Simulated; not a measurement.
# Cl4Co2InGe4, a composed functional: a self-consistent calculation at fixed positions

Program: an electronic-structure code (development build), plane waves with its own PAW datasets. The cell is a known structure type with other elements put in, then strained and with its atoms displaced. It was generated, and needn't be a real material.

## Input

Lengths are in Å, energies in eV and positions fractional. Keys for the starting density, mixing and convergence are left out.

```yaml
crystal:
  lattice:
    - [0.055387, 4.362856, 0.09813]
    - [7.901431, -2.079654, -0.183623]
    - [2.293291, -0.12874, -6.684647]
  atoms:
    - { symbol: Cl, position: [0.366931, 0.683703, 0.951484] }
    - { symbol: Cl, position: [0.667167, 0.321206, 0.054403] }
    - { symbol: Cl, position: [0.586289, 0.182833, 0.629379] }
    - { symbol: Cl, position: [0.405037, 0.818132, 0.382266] }
    - { symbol: Co, position: [0.218607, 0.431649, 0.379923] }
    - { symbol: Co, position: [0.779761, 0.55962, 0.631614] }
    - { symbol: In, position: [0.977017, 0.987324, 0.005128] }
    - { symbol: Ge, position: [0.045498, 0.144589, 0.34881] }
    - { symbol: Ge, position: [0.949496, 0.86343, 0.648357] }
    - { symbol: Ge, position: [0.20918, 0.429499, 0.735496] }
    - { symbol: Ge, position: [0.77121, 0.570563, 0.29155] }
kpoints:
  mp_grid: { grid: [4, 3, 3], shift: [0.0, 0.0, 0.0] }
magnetization:
  spin_polarized: false
scf:
  occupations: { method: fermi_dirac }
  lower_state_search: "off"
hamiltonian:
  pseudopotentials: { kind: paw }
  xc: { exchange: { pbe: 0.23, b88: 0.77 }, correlation: pbesol }
basis:
  ecutwfc: 420
```

## Result

- Free energy: -37471.5786 eV per cell, -3406.5071 eV per atom (its zero depends on the PAW datasets)
- Energy extrapolated to zero smearing: -37471.4589 eV per cell
- Valence electrons: 131
- k-points at the start of the run: 19
- Spin: not polarised

Electrons near each atom are the smooth valence density's integral over a sphere (radii in Å: Cl 1.28, Co 1.39, In 1.40, Ge 1.40). The spheres may overlap, only waves up to 11 Å⁻¹ are summed, and the values aren't ionic charges.

| Atom | Electrons |
|---|---|
| Cl 1 | 6.14 |
| Cl 2 | 6.14 |
| Cl 3 | 6.14 |
| Cl 4 | 6.15 |
| Co 5 | 16.58 |
| Co 6 | 16.62 |
| In 7 | 11.27 |
| Ge 8 | 12.68 |
| Ge 9 | 12.66 |
| Ge 10 | 12.76 |
| Ge 11 | 12.82 |

Long-wave Fourier components of the smooth valence density, as its integral over the cell times exp(-iG·r), in electrons:

| h k l | d, Å | Re | Im |
|---|---|---|---|
| 0 1 0 | 7.452 | -25.1 | -0.23 |
| 0 0 1 | 6.639 | -27.5 | 0.78 |
| 0 1 1 | 6.098 | 8.08 | -0.29 |
| 0 1 -1 | 4.284 | 25.6 | 1.75 |
| 1 0 0 | 4.228 | 26.7 | 2.40 |
| 1 -1 0 | 4.139 | 26.5 | 1.73 |
| 0 2 1 | 3.860 | -18.2 | 3.15 |
| 1 -1 -1 | 3.755 | -15.0 | 3.02 |
| 0 2 0 | 3.726 | 25.5 | 2.84 |
| 1 0 1 | 3.653 | -12.2 | 1.12 |
| 0 1 2 | 3.510 | 29.7 | -1.91 |
| 1 0 -1 | 3.486 | -2.36 | 0.15 |
| 1 1 0 | 3.342 | -2.38 | -0.41 |
| 0 0 2 | 3.320 | -10.6 | 2.36 |

This state isn't known to be the ground state.
